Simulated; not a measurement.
# PdCs2Br6, PBEsol: a self-consistent calculation at fixed positions

Program: an electronic-structure code (development build), plane waves with its own PAW datasets. The cell is a known structure type with other elements put in, at an estimated volume. It was generated, and needn't be a real material.

## Input

Lengths are in Å, energies in eV and positions fractional. Keys for the starting density, mixing and convergence are left out.

```yaml
crystal:
  lattice:
    - [0.0, 5.09548662, 5.09548662]
    - [5.09548662, 0.0, 5.09548662]
    - [5.09548662, 5.09548662, 0.0]
  atoms:
    - { symbol: Pd, position: [0.0, 0.0, 0.0] }
    - { symbol: Cs, position: [0.25, 0.25, 0.25] }
    - { symbol: Cs, position: [0.75, 0.75, 0.75] }
    - { symbol: Br, position: [0.75, 0.25, 0.25] }
    - { symbol: Br, position: [0.25, 0.75, 0.25] }
    - { symbol: Br, position: [0.25, 0.75, 0.75] }
    - { symbol: Br, position: [0.75, 0.25, 0.75] }
    - { symbol: Br, position: [0.25, 0.25, 0.75] }
    - { symbol: Br, position: [0.75, 0.75, 0.25] }
kpoints:
  mp_grid: { grid: [3, 3, 3], shift: [0.0, 0.0, 0.0] }
magnetization:
  spin_polarized: false
scf:
  occupations: { method: methfessel_paxton, width: 0.0561 }
  lower_state_search: "off"
hamiltonian:
  pseudopotentials: { kind: paw }
  xc: pbesol
basis:
  ecutwfc: 420
```

## Result

- Free energy: -34505.9998 eV per cell, -3834.0000 eV per atom (its zero depends on the PAW datasets)
- Energy extrapolated to zero smearing: -34505.9998 eV per cell
- Valence electrons: 78
- k-points at the start of the run: 4
- Spin: not polarised

Electrons near each atom are the smooth valence density's integral over a sphere (radii in Å: Pd 1.40, Cs 1.40, Br 1.40). The spheres may overlap, only waves up to 11 Å⁻¹ are summed, and the values aren't ionic charges.

| Atom | Electrons |
|---|---|
| Pd 1 | 17.19 |
| Cs 2 | 6.70 |
| Cs 3 | 6.70 |
| Br 4 | 6.02 |
| Br 5 | 6.02 |
| Br 6 | 6.02 |
| Br 7 | 6.02 |
| Br 8 | 6.02 |
| Br 9 | 6.02 |

Long-wave Fourier components of the smooth valence density, as its integral over the cell times exp(-iG·r), in electrons:

| h k l | d, Å | Re | Im |
|---|---|---|---|
| 0 1 0 | 5.884 | 15.8 | 0.00 |
| 1 0 0 | 5.884 | 15.8 | 0.00 |
| 1 1 1 | 5.884 | 15.8 | 0.00 |
| 0 0 1 | 5.884 | 15.8 | 0.00 |
| 0 1 1 | 5.096 | 13.5 | 0.00 |
| 1 0 1 | 5.096 | 13.5 | 0.00 |
| 1 1 0 | 5.096 | 13.5 | 0.00 |
| 1 -1 0 | 3.603 | 13.4 | 0.00 |
| 1 2 1 | 3.603 | 13.4 | 0.00 |
| 2 1 1 | 3.603 | 13.4 | 0.00 |
| 0 1 -1 | 3.603 | 13.4 | 0.00 |
| 1 0 -1 | 3.603 | 13.4 | 0.00 |
| 1 1 2 | 3.603 | 13.4 | 0.00 |
| 0 2 1 | 3.073 | 11.8 | 0.00 |

This state isn't known to be the ground state.
